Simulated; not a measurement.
# Zr2N2Br2, r2SCAN: a self-consistent calculation at fixed positions

Program: an electronic-structure code (development build), plane waves with its own PAW datasets. The cell is disordered. It was generated, and needn't be a real material.

## Input

Lengths are in Å, energies in eV and positions fractional. Keys for the starting density, mixing and convergence are left out.

```yaml
crystal:
  lattice:
    - [5.640911, 0.149037, -0.221046]
    - [0.085284, 4.998354, -0.531687]
    - [0.648119, -0.301301, 4.87264]
  atoms:
    - { symbol: Zr, position: [0.023866, 0.223267, 0.117969] }
    - { symbol: Zr, position: [0.626243, 0.729316, 0.030253] }
    - { symbol: "N", position: [0.149919, 0.707866, 0.073454] }
    - { symbol: "N", position: [0.389461, 0.731409, 0.551035] }
    - { symbol: Br, position: [0.971375, 0.840828, 0.545747] }
    - { symbol: Br, position: [0.54394, 0.174063, 0.610525] }
kpoints:
  mp_grid: { grid: [3, 4, 4], shift: [0.5, 0.5, 0.0] }
magnetization:
  spin_polarized: false
scf:
  occupations: { method: fermi_dirac }
  lower_state_search: "off"
hamiltonian:
  pseudopotentials: { kind: paw }
  xc: r2scan
basis:
  ecutwfc: 500
```

## Result

- Free energy: -14738.6500 eV per cell, -2456.4417 eV per atom (its zero depends on the PAW datasets)
- Energy extrapolated to zero smearing: -14738.5464 eV per cell
- Valence electrons: 48
- k-points at the start of the run: 24
- Spin: not polarised

Electrons near each atom are the smooth valence density's integral over a sphere (radii in Å: Zr 1.40, N 1.02, Br 1.40). The spheres may overlap, only waves up to 11 Å⁻¹ are summed, and the values aren't ionic charges.

| Atom | Electrons |
|---|---|
| Zr 1 | 9.61 |
| Zr 2 | 9.58 |
| N 3 | 4.46 |
| N 4 | 4.34 |
| Br 5 | 6.06 |
| Br 6 | 6.00 |

Long-wave Fourier components of the smooth valence density, as its integral over the cell times exp(-iG·r), in electrons:

| h k l | d, Å | Re | Im |
|---|---|---|---|
| 1 0 0 | 5.612 | 1.90 | 1.18 |
| 0 1 0 | 4.950 | 3.60 | 8.47 |
| 0 0 1 | 4.834 | 6.29 | -3.46 |
| 1 0 1 | 3.859 | 3.40 | -4.88 |
| 1 1 0 | 3.835 | 1.95 | -4.92 |
| 0 1 -1 | 3.792 | -2.32 | -0.40 |
| 1 -1 0 | 3.601 | 1.96 | 7.15 |
| 1 0 -1 | 3.494 | 5.61 | 9.01 |
| 0 1 1 | 3.200 | -4.73 | 2.05 |
| 1 -1 1 | 3.187 | 9.76 | 5.89 |
| 1 1 -1 | 3.099 | 1.20 | -9.65 |
| 1 1 1 | 2.918 | -9.40 | -8.16 |
| 2 0 0 | 2.806 | 8.90 | -7.14 |
| 1 -1 -1 | 2.659 | -0.39 | 7.66 |

This state isn't known to be the ground state.
